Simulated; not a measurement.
# Y2Ru4Ge4, r2SCAN: a self-consistent calculation at fixed positions

Program: an electronic-structure code (development build), plane waves with its own PAW datasets. The cell is a slab in vacuum. It was generated, and needn't be a real material.

## Input

Lengths are in Å, energies in eV and positions fractional. Keys for the starting density, mixing and convergence are left out.

```yaml
crystal:
  lattice:
    - [5.975298, 0.0, 0.0]
    - [1.707406, -3.907114, 0.0]
    - [0.0, 0.0, 15.601766]
  atoms:
    - { symbol: "Y", position: [0.237337, 0.850659, 0.224706] }
    - { symbol: "Y", position: [0.513044, 0.658496, 0.477569] }
    - { symbol: Ru, position: [0.676592, 0.133414, 0.161419], spin: 2.0 }
    - { symbol: Ru, position: [0.952328, 0.954277, 0.413414], spin: 2.0 }
    - { symbol: Ru, position: [0.540886, 0.721039, 0.032397], spin: 2.0 }
    - { symbol: Ru, position: [0.811206, 0.536732, 0.2881], spin: 2.0 }
    - { symbol: Ge, position: [0.332152, 0.320131, 0.062023] }
    - { symbol: Ge, position: [0.608047, 0.148052, 0.313654] }
    - { symbol: Ge, position: [0.876248, 0.542321, 0.127848] }
    - { symbol: Ge, position: [0.159276, 0.355313, 0.383661] }
kpoints:
  mp_grid: { grid: [4, 5, 1], shift: [0.0, 0.5, 0.0] }
magnetization:
  spin_polarized: true
scf:
  occupations: { method: cold, width: 0.2176 }
hamiltonian:
  pseudopotentials: { kind: paw }
  xc: r2scan
basis:
  ecutwfc: 500
```

## Result

- Free energy: -48493.7171 eV per cell, -4849.3717 eV per atom (its zero depends on the PAW datasets)
- Energy extrapolated to zero smearing: -48493.7133 eV per cell
- Valence electrons: 142
- k-points at the start of the run: 11
- Spin: collinear
- Total spin moment of the cell: about 1.1 μB

Electrons near each atom are the smooth valence density's integral over a sphere (radii in Å: Y 1.40, Ru 1.40, Ge 1.40). The spheres may overlap, only waves up to 11 Å⁻¹ are summed, and the values aren't ionic charges. The spin moments are the program's own, from other spheres that don't overlap.

| Atom | Electrons | Spin moment, μB |
|---|---|---|
| Y 1 | 8.70 | 0.00 |
| Y 2 | 8.64 | -0.01 |
| Ru 3 | 15.33 | 0.04 |
| Ru 4 | 15.16 | 0.08 |
| Ru 5 | 15.07 | 0.75 |
| Ru 6 | 15.33 | -0.02 |
| Ge 7 | 13.15 | -0.02 |
| Ge 8 | 13.46 | 0.00 |
| Ge 9 | 13.39 | -0.01 |
| Ge 10 | 13.28 | 0.00 |

Long-wave Fourier components of the smooth valence density, as its integral over the cell times exp(-iG·r), in electrons:

| h k l | d, Å | Re | Im |
|---|---|---|---|
| 0 0 1 | 15.602 | 4.43 | -88.9 |
| 0 0 2 | 7.801 | 2.01 | 0.75 |
| 1 0 0 | 5.475 | -8.59 | 20.0 |
| 0 0 3 | 5.201 | 10.2 | -33.4 |
| 1 0 1 | 5.166 | -1.32 | -0.63 |
| 1 0 -1 | 5.166 | -40.2 | 4.95 |
| 1 0 2 | 4.482 | -6.29 | -0.87 |
| 1 0 -2 | 4.482 | -17.9 | -32.8 |
| 1 1 0 | 4.035 | -11.2 | 2.49 |
| 0 1 0 | 3.907 | -9.41 | -4.95 |
| 1 1 1 | 3.906 | -5.17 | 3.89 |
| 1 1 -1 | 3.906 | -18.9 | -12.4 |
| 0 0 4 | 3.900 | -9.93 | -10.4 |
| 0 1 1 | 3.790 | -19.9 | 4.85 |

This state isn't known to be the ground state.
